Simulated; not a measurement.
# Bi2YIO4, a composed functional: a self-consistent calculation at fixed positions

Program: an electronic-structure code (development build), plane waves with its own PAW datasets. The cell is strained, with displaced atoms. It was generated, and needn't be a real material.

## Input

Lengths are in Å, energies in eV and positions fractional. Keys for the starting density, mixing and convergence are left out.

```yaml
crystal:
  lattice:
    - [3.759211, -0.082609, 0.072433]
    - [-0.082609, 3.814999, 0.134988]
    - [0.177509, 0.330812, 9.331047]
  atoms:
    - { symbol: Bi, position: [0.519863, 0.503182, 0.753348] }
    - { symbol: Bi, position: [0.512804, 0.509619, 0.264415] }
    - { symbol: "Y", position: [0.030138, 0.967172, 0.000439] }
    - { symbol: I, position: [0.996742, 0.950951, 0.493373] }
    - { symbol: O, position: [0.518018, 0.989999, 0.857382] }
    - { symbol: O, position: [0.008188, 0.552214, 0.864341] }
    - { symbol: O, position: [0.518278, 0.0174, 0.121806] }
    - { symbol: O, position: [0.995136, 0.502637, 0.145878] }
kpoints:
  mp_grid: { grid: [5, 5, 2], shift: [0.5, 0.0, 0.0] }
magnetization:
  spin_polarized: false
scf:
  occupations: { method: fermi_dirac }
  lower_state_search: "off"
hamiltonian:
  pseudopotentials: { kind: paw }
  xc: { exchange: { pbe: 0.79, b88: 0.21 }, correlation: lyp }
basis:
  ecutwfc: 420
```

## Result

- Free energy: -38420.9436 eV per cell, -4802.6179 eV per atom (its zero depends on the PAW datasets)
- Energy extrapolated to zero smearing: -38420.9436 eV per cell
- Valence electrons: 82
- k-points at the start of the run: 26
- Spin: not polarised

Electrons near each atom are the smooth valence density's integral over a sphere (radii in Å: Bi 1.40, Y 1.40, I 1.40, O 0.95). The spheres may overlap, only waves up to 11 Å⁻¹ are summed, and the values aren't ionic charges.

| Atom | Electrons |
|---|---|
| Bi 1 | 12.96 |
| Bi 2 | 12.81 |
| Y 3 | 9.31 |
| I 4 | 15.20 |
| O 5 | 5.82 |
| O 6 | 5.82 |
| O 7 | 5.75 |
| O 8 | 5.79 |

Long-wave Fourier components of the smooth valence density, as the integral over the cell of the density times exp(-iG·r), in electrons:

| h k l | d, Å | Re | Im |
|---|---|---|---|
| 0 0 1 | 9.308 | 8.36 | -0.38 |
| 0 0 2 | 4.654 | -3.73 | 3.47 |
| 0 1 0 | 3.805 | -0.90 | 7.31 |
| 1 0 0 | 3.754 | -0.42 | 2.00 |
| 0 1 1 | 3.614 | -4.81 | -1.06 |
| 1 0 1 | 3.532 | -5.09 | -1.92 |
| 0 1 -1 | 3.436 | -2.19 | -1.66 |
| 1 0 -1 | 3.434 | -4.71 | 0.40 |
| 0 0 3 | 3.103 | -18.5 | -2.36 |
| 0 1 2 | 3.055 | 29.4 | 2.36 |
| 1 0 2 | 2.982 | 30.0 | -3.10 |
| 1 0 -2 | 2.866 | 28.3 | -1.70 |
| 0 1 -2 | 2.847 | 32.2 | 3.91 |
| 1 -1 0 | 2.736 | 10.5 | -5.98 |

This state isn't known to be the ground state.
